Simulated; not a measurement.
# F12Bi2Ba, r2SCAN: a self-consistent calculation at fixed positions

Program: an electronic-structure code (development build), plane waves with its own PAW datasets. The cell is a known structure type with other elements put in, at an estimated volume, with no exact symmetry. It was generated, and needn't be a real material.

## Input

Lengths are in Å, energies in eV and positions fractional. Keys for the starting density, mixing and convergence are left out.

```yaml
crystal:
  lattice:
    - [4.990974, 0.0, 0.0]
    - [-2.313125, 4.639409, 0.0]
    - [-1.568422, -3.281231, 8.028878]
  atoms:
    - { symbol: F, position: [0.297, 0.864, 0.515] }
    - { symbol: Bi, position: [0.898, 0.617, 0.395] }
    - { symbol: Bi, position: [0.578, 0.264, 0.896] }
    - { symbol: F, position: [0.18, 0.017, 0.771] }
    - { symbol: F, position: [0.797, 0.852, 0.515] }
    - { symbol: F, position: [0.477, 0.5, 0.021] }
    - { symbol: F, position: [0.633, 0.482, 0.771] }
    - { symbol: F, position: [0.679, 0.029, 0.771] }
    - { symbol: F, position: [0.999, 0.382, 0.27] }
    - { symbol: F, position: [0.501, 0.37, 0.27] }
    - { symbol: F, position: [0.522, 0.047, 0.021] }
    - { symbol: F, position: [0.953, 0.835, 0.27] }
    - { symbol: F, position: [0.975, 0.511, 0.021] }
    - { symbol: Ba, position: [0.0, 0.0, 0.0] }
    - { symbol: F, position: [0.843, 0.4, 0.515] }
kpoints:
  mp_grid: { grid: [4, 4, 3], shift: [0.0, 0.0, 0.5] }
magnetization:
  spin_polarized: false
scf:
  occupations: { method: fermi_dirac, width: 0.0804 }
  lower_state_search: "off"
hamiltonian:
  pseudopotentials: { kind: paw }
  xc: r2scan
basis:
  ecutwfc: 500
```

## Result

- Free energy: -40484.8381 eV per cell, -2698.9892 eV per atom (its zero depends on the PAW datasets)
- Energy extrapolated to zero smearing: -40484.8381 eV per cell
- Valence electrons: 124
- k-points at the start of the run: 26
- Spin: not polarised

Electrons near each atom are the smooth valence density's integral over a sphere (radii in Å: F 0.96, Bi 1.40, Ba 1.40). The spheres may overlap, only waves up to 11 Å⁻¹ are summed, and the values aren't ionic charges.

| Atom | Electrons |
|---|---|
| F 1 | 6.98 |
| Bi 2 | 16.92 |
| Bi 3 | 16.76 |
| F 4 | 6.99 |
| F 5 | 6.99 |
| F 6 | 6.99 |
| F 7 | 6.97 |
| F 8 | 6.98 |
| F 9 | 6.99 |
| F 10 | 7.00 |
| F 11 | 7.01 |
| F 12 | 6.99 |
| F 13 | 7.00 |
| Ba 14 | 7.59 |
| F 15 | 7.00 |

Long-wave Fourier components of the smooth valence density, as its integral over the cell times exp(-iG·r), in electrons:

| h k l | d, Å | Re | Im |
|---|---|---|---|
| 0 0 1 | 8.029 | 7.95 | -0.98 |
| 0 1 -1 | 4.574 | -5.51 | -38.9 |
| 1 0 -1 | 4.381 | -16.8 | 14.8 |
| 1 -1 0 | 4.320 | -4.65 | -33.7 |
| 0 1 0 | 4.295 | -6.13 | -4.60 |
| 1 0 0 | 4.206 | 3.78 | 23.5 |
| 0 0 2 | 4.014 | 10.6 | 20.2 |
| 1 -1 1 | 3.861 | 3.49 | -0.50 |
| 1 -1 -1 | 3.750 | 2.67 | 3.22 |
| 0 1 -2 | 3.717 | -5.95 | 15.2 |
| 1 0 -2 | 3.564 | 9.93 | 1.65 |
| 0 1 1 | 3.303 | 8.50 | -2.73 |
| 1 0 1 | 3.298 | -19.4 | -21.4 |
| 1 -1 2 | 2.994 | 1.66 | 0.80 |

This state isn't known to be the ground state.
